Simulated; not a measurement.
# Sb2Cd2Br2Se4, PBE: a self-consistent calculation at fixed positions

Program: an electronic-structure code (development build), plane waves with its own PAW datasets. The cell is a known structure type with other elements put in, at an estimated volume. It was generated, and needn't be a real material.

## Input

Lengths are in Å, energies in eV and positions fractional. Keys for the starting density, mixing and convergence are left out.

```yaml
crystal:
  lattice:
    - [0.0, 4.07726, 0.0]
    - [6.709692, -2.03863, 0.0]
    - [0.194113, 0.0, -10.018579]
  atoms:
    - { symbol: Sb, position: [0.28673, 0.57346, 0.31185] }
    - { symbol: Sb, position: [0.71327, 0.42654, 0.68815] }
    - { symbol: Cd, position: [0.0, 0.0, 0.0] }
    - { symbol: Cd, position: [0.0, 0.0, 0.5] }
    - { symbol: Br, position: [0.36487, 0.72974, 0.92411] }
    - { symbol: Br, position: [0.63513, 0.27026, 0.07589] }
    - { symbol: Se, position: [0.35424, 0.70848, 0.54971] }
    - { symbol: Se, position: [0.64576, 0.29152, 0.45029] }
    - { symbol: Se, position: [0.91539, 0.83078, 0.25877] }
    - { symbol: Se, position: [0.08461, 0.16922, 0.74123] }
kpoints:
  mp_grid: { grid: [5, 3, 2], shift: [0.0, 0.0, 0.5] }
magnetization:
  spin_polarized: false
scf:
  occupations: { method: fermi_dirac }
  lower_state_search: "off"
hamiltonian:
  pseudopotentials: { kind: paw }
  xc: pbe
basis:
  ecutwfc: 420
```

## Result

- Free energy: -56925.4147 eV per cell, -5692.5415 eV per atom (its zero depends on the PAW datasets)
- Energy extrapolated to zero smearing: -56925.4143 eV per cell
- Valence electrons: 148
- k-points at the start of the run: 15
- Spin: not polarised

Electrons near each atom are the smooth valence density's integral over a sphere (radii in Å: Sb 1.40, Cd 1.40, Br 1.40, Se 1.40). The spheres may overlap, only waves up to 11 Å⁻¹ are summed, and the values aren't ionic charges.

| Atom | Electrons |
|---|---|
| Sb 1 | 12.95 |
| Sb 2 | 12.95 |
| Cd 3 | 18.55 |
| Cd 4 | 18.65 |
| Br 5 | 6.03 |
| Br 6 | 6.03 |
| Se 7 | 15.04 |
| Se 8 | 15.04 |
| Se 9 | 15.03 |
| Se 10 | 15.03 |

Long-wave Fourier components of the smooth valence density, as its integral over the cell times exp(-iG·r), in electrons:

| h k l | d, Å | Re | Im |
|---|---|---|---|
| 0 0 1 | 10.019 | -30.0 | 0.00 |
| 0 1 0 | 6.708 | 18.0 | 0.00 |
| 0 1 1 | 5.625 | 34.8 | 0.00 |
| 0 1 -1 | 5.525 | -8.09 | 0.00 |
| 0 0 2 | 5.009 | 18.0 | 0.00 |
| 0 1 2 | 4.052 | 25.1 | 0.00 |
| 0 1 -2 | 3.977 | 28.4 | 0.00 |
| 1 0 0 | 3.901 | 27.0 | 0.00 |
| 1 -1 0 | 3.901 | 27.0 | 0.00 |
| 1 0 1 | 3.642 | 12.7 | 0.00 |
| 1 -1 -1 | 3.642 | 12.7 | 0.00 |
| 1 0 -1 | 3.628 | 7.41 | 0.00 |
| 1 -1 1 | 3.628 | 7.41 | 0.00 |
| 0 2 0 | 3.354 | 1.12 | 0.00 |

This state isn't known to be the ground state.
